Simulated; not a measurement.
# Bi4O4Br4, r2SCAN: a self-consistent calculation at fixed positions

Program: an electronic-structure code (development build), plane waves with its own PAW datasets. The cell is a slab in vacuum. It was generated, and needn't be a real material.

## Input

Lengths are in Å, energies in eV and positions fractional. Keys for the starting density, mixing and convergence are left out.

```yaml
crystal:
  lattice:
    - [4.031317, 0.0, 0.0]
    - [0.081368, 3.962123, 0.0]
    - [0.0, 0.0, 31.76223978]
  atoms:
    - { symbol: Bi, position: [0.041769, 0.619972, 0.47108959] }
    - { symbol: Bi, position: [0.084348, 0.750773, 0.73238663] }
    - { symbol: Bi, position: [0.518136, 0.071525, 0.39607337] }
    - { symbol: Bi, position: [0.588809, 0.195842, 0.65435591] }
    - { symbol: O, position: [0.066944, 0.087522, 0.43318922] }
    - { symbol: O, position: [0.043774, 0.26957, 0.69611232] }
    - { symbol: O, position: [0.550275, 0.593053, 0.42973494] }
    - { symbol: O, position: [0.50978, 0.780686, 0.6937294] }
    - { symbol: Br, position: [0.975046, 0.538666, 0.34543587] }
    - { symbol: Br, position: [0.081216, 0.663948, 0.60362855] }
    - { symbol: Br, position: [0.526703, 0.020461, 0.26761337] }
    - { symbol: Br, position: [0.531467, 0.187413, 0.52364777] }
kpoints:
  mp_grid: { grid: [5, 5, 1], shift: [0.0, 0.5, 0.0] }
magnetization:
  spin_polarized: false
scf:
  occupations: { method: fermi_dirac }
  lower_state_search: "off"
hamiltonian:
  pseudopotentials: { kind: paw }
  xc: r2scan
efield:
  axis: 3
  dipole_correction: true
basis:
  ecutwfc: 500
```

## Result

- Free energy: -63089.3907 eV per cell, -5257.4492 eV per atom (its zero depends on the PAW datasets)
- Energy extrapolated to zero smearing: -63089.2729 eV per cell
- Valence electrons: 112
- k-points at the start of the run: 13
- Spin: not polarised

Electrons near each atom are the smooth valence density's integral over a sphere (radii in Å: Bi 1.40, O 0.95, Br 1.40). The spheres may overlap, only waves up to 11 Å⁻¹ are summed, and the values aren't ionic charges.

| Atom | Electrons |
|---|---|
| Bi 1 | 12.55 |
| Bi 2 | 12.74 |
| Bi 3 | 12.65 |
| Bi 4 | 12.60 |
| O 5 | 5.71 |
| O 6 | 5.65 |
| O 7 | 5.70 |
| O 8 | 5.73 |
| Br 9 | 6.05 |
| Br 10 | 6.05 |
| Br 11 | 5.75 |
| Br 12 | 6.08 |

Long-wave Fourier components of the smooth valence density, as the integral over the cell of the density times exp(-iG·r), in electrons:

| h k l | d, Å | Re | Im |
|---|---|---|---|
| 0 0 1 | 31.762 | -68.5 | 14.2 |
| 0 0 2 | 15.881 | -4.26 | 3.11 |
| 0 0 3 | 10.587 | 23.4 | -33.8 |
| 0 0 4 | 7.941 | 1.91 | 39.4 |
| 0 0 5 | 6.352 | -10.9 | -17.1 |
| 0 0 6 | 5.294 | -5.54 | -3.30 |
| 0 0 7 | 4.537 | 11.5 | 4.97 |
| 1 0 0 | 4.030 | -0.85 | -2.70 |
| 1 0 1 | 3.998 | 5.91 | 8.54 |
| 1 0 -1 | 3.998 | -2.43 | -7.74 |
| 0 0 8 | 3.970 | 0.62 | 0.46 |
| 0 1 0 | 3.962 | 4.86 | 3.44 |
| 0 1 1 | 3.932 | -4.86 | -1.48 |
| 0 1 -1 | 3.932 | 4.72 | 4.02 |

This state isn't known to be the ground state.
